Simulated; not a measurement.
# Te8Rh3, a composed functional: a self-consistent calculation at fixed positions

Program: an electronic-structure code (development build), plane waves with its own PAW datasets. The cell is a known structure type with other elements put in, then strained and with its atoms displaced. It was generated, and needn't be a real material.

## Input

Lengths are in Å, energies in eV and positions fractional. Keys for the starting density, mixing and convergence are left out.

```yaml
crystal:
  lattice:
    - [4.541237, 2.625397, 3.614688]
    - [-4.547653, 2.625148, 3.622932]
    - [-0.003424, -5.241828, 3.612491]
  atoms:
    - { symbol: Te, position: [0.887872, 0.133845, 0.60996] }
    - { symbol: Te, position: [0.632981, 0.890192, 0.097828] }
    - { symbol: Te, position: [0.120034, 0.622861, 0.918203] }
    - { symbol: Te, position: [0.150283, 0.902675, 0.388187] }
    - { symbol: Te, position: [0.37948, 0.105735, 0.864082] }
    - { symbol: Te, position: [0.861555, 0.398381, 0.11267] }
    - { symbol: Rh, position: [0.504866, 0.504241, 0.997098] }
    - { symbol: Rh, position: [0.969299, 0.52252, 0.479249] }
    - { symbol: Rh, position: [0.528097, 0.984658, 0.481545] }
    - { symbol: Te, position: [0.37561, 0.388659, 0.374022] }
    - { symbol: Te, position: [0.639141, 0.622658, 0.611903] }
kpoints:
  mp_grid: { grid: [3, 3, 3], shift: [0.0, 0.0, 0.5] }
magnetization:
  spin_polarized: false
scf:
  occupations: { method: fermi_dirac }
  lower_state_search: "off"
hamiltonian:
  pseudopotentials: { kind: paw }
  xc:
    exchange: { pbe: { weight: 1.0, kappa: 0.835, mu: 0.2153 } }
    correlation: lda
basis:
  ecutwfc: 420
```

## Result

- Free energy: -75640.2372 eV per cell, -6876.3852 eV per atom (its zero depends on the PAW datasets)
- Energy extrapolated to zero smearing: -75640.1875 eV per cell
- Valence electrons: 179
- k-points at the start of the run: 14
- Spin: not polarised

Electrons near each atom are the smooth valence density's integral over a sphere (radii in Å: Te 1.40, Rh 1.40). The spheres may overlap, only waves up to 11 Å⁻¹ are summed, and the values aren't ionic charges.

| Atom | Electrons |
|---|---|
| Te 1 | 14.26 |
| Te 2 | 14.27 |
| Te 3 | 14.28 |
| Te 4 | 14.28 |
| Te 5 | 14.23 |
| Te 6 | 14.40 |
| Rh 7 | 16.52 |
| Rh 8 | 16.54 |
| Rh 9 | 16.54 |
| Te 10 | 14.23 |
| Te 11 | 14.39 |

Long-wave Fourier components of the smooth valence density, as its integral over the cell times exp(-iG·r), in electrons:

| h k l | d, Å | Re | Im |
|---|---|---|---|
| 0 1 0 | 6.378 | -14.4 | 4.07 |
| 1 0 0 | 6.369 | -15.5 | 6.53 |
| 0 0 1 | 6.364 | -13.4 | -4.24 |
| 1 -1 0 | 4.544 | -14.2 | -4.06 |
| 1 0 -1 | 4.543 | -11.8 | -1.82 |
| 0 1 -1 | 4.543 | -16.5 | -2.41 |
| 1 1 0 | 4.470 | -15.2 | -5.39 |
| 0 1 1 | 4.468 | -14.5 | 4.65 |
| 1 0 1 | 4.462 | -14.1 | -3.28 |
| 1 -1 -1 | 3.700 | 0.56 | -2.49 |
| 1 1 -1 | 3.700 | 1.21 | 4.87 |
| 1 -1 1 | 3.696 | 0.74 | 3.61 |
| 1 1 1 | 3.617 | 6.46 | 5.77 |
| 0 2 0 | 3.189 | 44.9 | -2.56 |

This state isn't known to be the ground state.
